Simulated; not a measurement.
# TmB2Ru3, PBE: a self-consistent calculation at fixed positions

Program: an electronic-structure code (development build), plane waves with its own PAW datasets. The cell is a known structure type with other elements put in, then strained and with its atoms displaced. It was generated, and needn't be a real material.

## Input

Lengths are in Å, energies in eV and positions fractional. Keys for the starting density, mixing and convergence are left out.

```yaml
crystal:
  lattice:
    - [2.515935, 4.408041, 0.015564]
    - [-2.659217, 4.490765, 0.017059]
    - [-0.000904, 0.011393, 3.023175]
  atoms:
    - { symbol: Tm, position: [0.005542, 0.011167, 0.964583] }
    - { symbol: B, position: [0.313734, 0.350586, 0.980159] }
    - { symbol: B, position: [0.65086, 0.688023, 0.037186] }
    - { symbol: Ru, position: [0.501663, 0.502906, 0.515642] }
    - { symbol: Ru, position: [0.497481, 0.986022, 0.48549] }
    - { symbol: Ru, position: [0.992009, 0.485498, 0.514098] }
kpoints:
  mp_grid: { grid: [4, 4, 6], shift: [0.0, 0.0, 0.5] }
magnetization:
  spin_polarized: false
scf:
  occupations: { method: fermi_dirac }
  lower_state_search: "off"
hamiltonian:
  pseudopotentials: { kind: paw }
  xc: pbe
basis:
  ecutwfc: 420
```

## Result

- Free energy: -30859.7580 eV per cell, -5143.2930 eV per atom (its zero depends on the PAW datasets)
- Energy extrapolated to zero smearing: -30859.5543 eV per cell
- Valence electrons: 77
- k-points at the start of the run: 48
- Spin: not polarised

Electrons near each atom are the smooth valence density's integral over a sphere (radii in Å: Tm 1.40, B 1.15, Ru 1.40). The spheres may overlap, only waves up to 11 Å⁻¹ are summed, and the values aren't ionic charges.

| Atom | Electrons |
|---|---|
| Tm 1 | 21.18 |
| B 2 | 3.41 |
| B 3 | 3.67 |
| Ru 4 | 15.92 |
| Ru 5 | 15.94 |
| Ru 6 | 16.00 |

Long-wave Fourier components of the smooth valence density, as its integral over the cell times exp(-iG·r), in electrons:

| h k l | d, Å | Re | Im |
|---|---|---|---|
| 0 1 0 | 4.536 | 4.26 | -0.88 |
| 1 1 0 | 4.448 | 4.24 | -5.42 |
| 1 0 0 | 4.411 | 4.28 | -0.33 |
| 0 0 1 | 3.023 | -10.8 | 4.28 |
| 1 2 0 | 2.609 | 7.77 | -2.14 |
| 1 -1 0 | 2.587 | 7.98 | 2.06 |
| 2 1 0 | 2.538 | 7.87 | -2.01 |
| 0 1 1 | 2.520 | 21.4 | -0.12 |
| 0 1 -1 | 2.511 | 19.9 | -1.83 |
| 1 1 1 | 2.509 | 20.4 | 4.76 |
| 1 0 1 | 2.498 | 21.0 | 2.90 |
| 1 1 -1 | 2.492 | 20.2 | -3.18 |
| 1 0 -1 | 2.490 | 20.1 | -4.78 |
| 0 2 0 | 2.268 | 32.7 | 0.67 |

This state isn't known to be the ground state.
